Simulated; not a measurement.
# Sc4Sb4Ir2, RPBE: a self-consistent calculation at fixed positions

Program: an electronic-structure code (development build), plane waves with its own PAW datasets. The cell is a known structure type with other elements put in, then strained and with its atoms displaced. It was generated, and needn't be a real material.

## Input

Lengths are in Å, energies in eV and positions fractional. Keys for the starting density, mixing and convergence are left out.

```yaml
crystal:
  lattice:
    - [0.054415, 4.403153, -0.022703]
    - [5.367915, -2.135481, -0.093386]
    - [-0.424707, 2.242274, -9.375288]
  atoms:
    - { symbol: Sc, position: [0.180889, 0.280673, 0.895155] }
    - { symbol: Sc, position: [0.803618, 0.72991, 0.113741] }
    - { symbol: Sb, position: [0.345633, 0.25972, 0.553002] }
    - { symbol: Sb, position: [0.659485, 0.746443, 0.448651] }
    - { symbol: Sb, position: [0.456825, 0.840814, 0.896878] }
    - { symbol: Sb, position: [0.545568, 0.153554, 0.102761] }
    - { symbol: Ir, position: [0.307021, 0.902295, 0.336499] }
    - { symbol: Ir, position: [0.739851, 0.140495, 0.665442] }
    - { symbol: Sc, position: [0.002695, 0.691551, 0.670424] }
    - { symbol: Sc, position: [0.967489, 0.318956, 0.324095] }
kpoints:
  mp_grid: { grid: [5, 4, 2], shift: [0.5, 0.0, 0.5] }
magnetization:
  spin_polarized: false
scf:
  occupations: { method: methfessel_paxton, width: 0.0268 }
  lower_state_search: "off"
hamiltonian:
  pseudopotentials: { kind: paw }
  xc: rpbe
basis:
  ecutwfc: 420
```

## Result

- Free energy: -58436.1258 eV per cell, -5843.6126 eV per atom (its zero depends on the PAW datasets)
- Energy extrapolated to zero smearing: -58436.1256 eV per cell
- Valence electrons: 138
- k-points at the start of the run: 20
- Spin: not polarised

Electrons near each atom are the smooth valence density's integral over a sphere (radii in Å: Sc 1.40, Sb 1.40, Ir 1.40). The spheres may overlap, only waves up to 11 Å⁻¹ are summed, and the values aren't ionic charges.

| Atom | Electrons |
|---|---|
| Sc 1 | 9.41 |
| Sc 2 | 9.42 |
| Sb 3 | 13.40 |
| Sb 4 | 13.35 |
| Sb 5 | 13.35 |
| Sb 6 | 13.41 |
| Ir 7 | 16.10 |
| Ir 8 | 16.08 |
| Sc 9 | 9.40 |
| Sc 10 | 9.40 |

Long-wave Fourier components of the smooth valence density, as its integral over the cell times exp(-iG·r), in electrons:

| h k l | d, Å | Re | Im |
|---|---|---|---|
| 0 0 1 | 9.371 | -14.3 | -0.34 |
| 0 1 0 | 5.393 | 23.7 | -2.23 |
| 0 1 -1 | 4.734 | -6.30 | 3.06 |
| 0 0 2 | 4.685 | 5.71 | -0.54 |
| 0 1 1 | 4.616 | 10.5 | -1.39 |
| 1 0 0 | 4.018 | -16.9 | 2.91 |
| 1 0 1 | 4.014 | -6.07 | 2.19 |
| 1 -1 1 | 3.966 | -16.9 | 3.10 |
| 1 -1 0 | 3.934 | -12.8 | 0.88 |
| 0 1 -2 | 3.589 | 14.7 | -0.33 |
| 0 1 2 | 3.487 | -20.0 | 2.13 |
| 1 0 -1 | 3.438 | -4.10 | -3.90 |
| 1 0 2 | 3.431 | 7.44 | -4.28 |
| 1 -1 2 | 3.424 | 0.22 | -1.30 |

This state isn't known to be the ground state.
